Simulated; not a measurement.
# C2Rb2Pd, PBE: a self-consistent calculation at fixed positions

Program: an electronic-structure code (development build), plane waves with its own PAW datasets. The cell matches entry 1526412 of the Crystallography Open Database, at 1.022 times its volume per atom.

## Input

Lengths are in Å, energies in eV and positions fractional. Keys for the starting density, mixing and convergence are left out.

```yaml
crystal:
  lattice:
    - [2.698436, 4.673827, 0.0]
    - [-2.698436, 4.673827, 0.0]
    - [0.0, 0.0, 5.32707]
  atoms:
    - { symbol: C, position: [0.0, 0.0, 0.3809] }
    - { symbol: C, position: [0.0, 0.0, 0.6191] }
    - { symbol: Rb, position: [0.3333, 0.3334, 0.2775] }
    - { symbol: Rb, position: [0.6667, 0.6666, 0.7225] }
    - { symbol: Pd, position: [0.0, 0.0, 0.0] }
kpoints:
  mp_grid: { grid: [4, 4, 4], shift: [0.0, 0.0, 0.0] }
magnetization:
  spin_polarized: false
scf:
  occupations: { method: fermi_dirac }
  lower_state_search: "off"
hamiltonian:
  pseudopotentials: { kind: paw }
  xc: pbe
basis:
  ecutwfc: 420
```

## Result

- Free energy: -14009.2869 eV per cell, -2801.8574 eV per atom (its zero depends on the PAW datasets)
- Energy extrapolated to zero smearing: -14009.2868 eV per cell
- Valence electrons: 44
- k-points at the start of the run: 24
- Spin: not polarised

Electrons near each atom are the smooth valence density's integral over a sphere (radii in Å: C 1.06, Rb 1.40, Pd 1.40). The spheres may overlap, only waves up to 11 Å⁻¹ are summed, and the values aren't ionic charges.

| Atom | Electrons |
|---|---|
| C 1 | 4.24 |
| C 2 | 4.24 |
| Rb 3 | 7.47 |
| Rb 4 | 7.47 |
| Pd 5 | 17.51 |

Long-wave Fourier components of the smooth valence density, as its integral over the cell times exp(-iG·r), in electrons:

| h k l | d, Å | Re | Im |
|---|---|---|---|
| 0 0 1 | 5.327 | 8.29 | 0.00 |
| 0 1 0 | 4.674 | 15.4 | 0.00 |
| 1 1 0 | 4.674 | 15.4 | 0.00 |
| 1 0 0 | 4.674 | 15.4 | 0.00 |
| 0 1 1 | 3.513 | 1.33 | 0.00 |
| 0 1 -1 | 3.513 | 18.4 | 0.00 |
| 1 1 1 | 3.513 | 18.4 | 0.00 |
| 1 1 -1 | 3.513 | 1.33 | 0.00 |
| 1 0 1 | 3.513 | 1.33 | 0.00 |
| 1 0 -1 | 3.513 | 18.4 | 0.00 |
| 1 2 0 | 2.698 | 21.8 | 0.00 |
| 1 -1 0 | 2.698 | 21.8 | 0.00 |
| 2 1 0 | 2.698 | 21.8 | 0.00 |
| 0 0 2 | 2.663 | 4.26 | 0.00 |

This state isn't known to be the ground state.
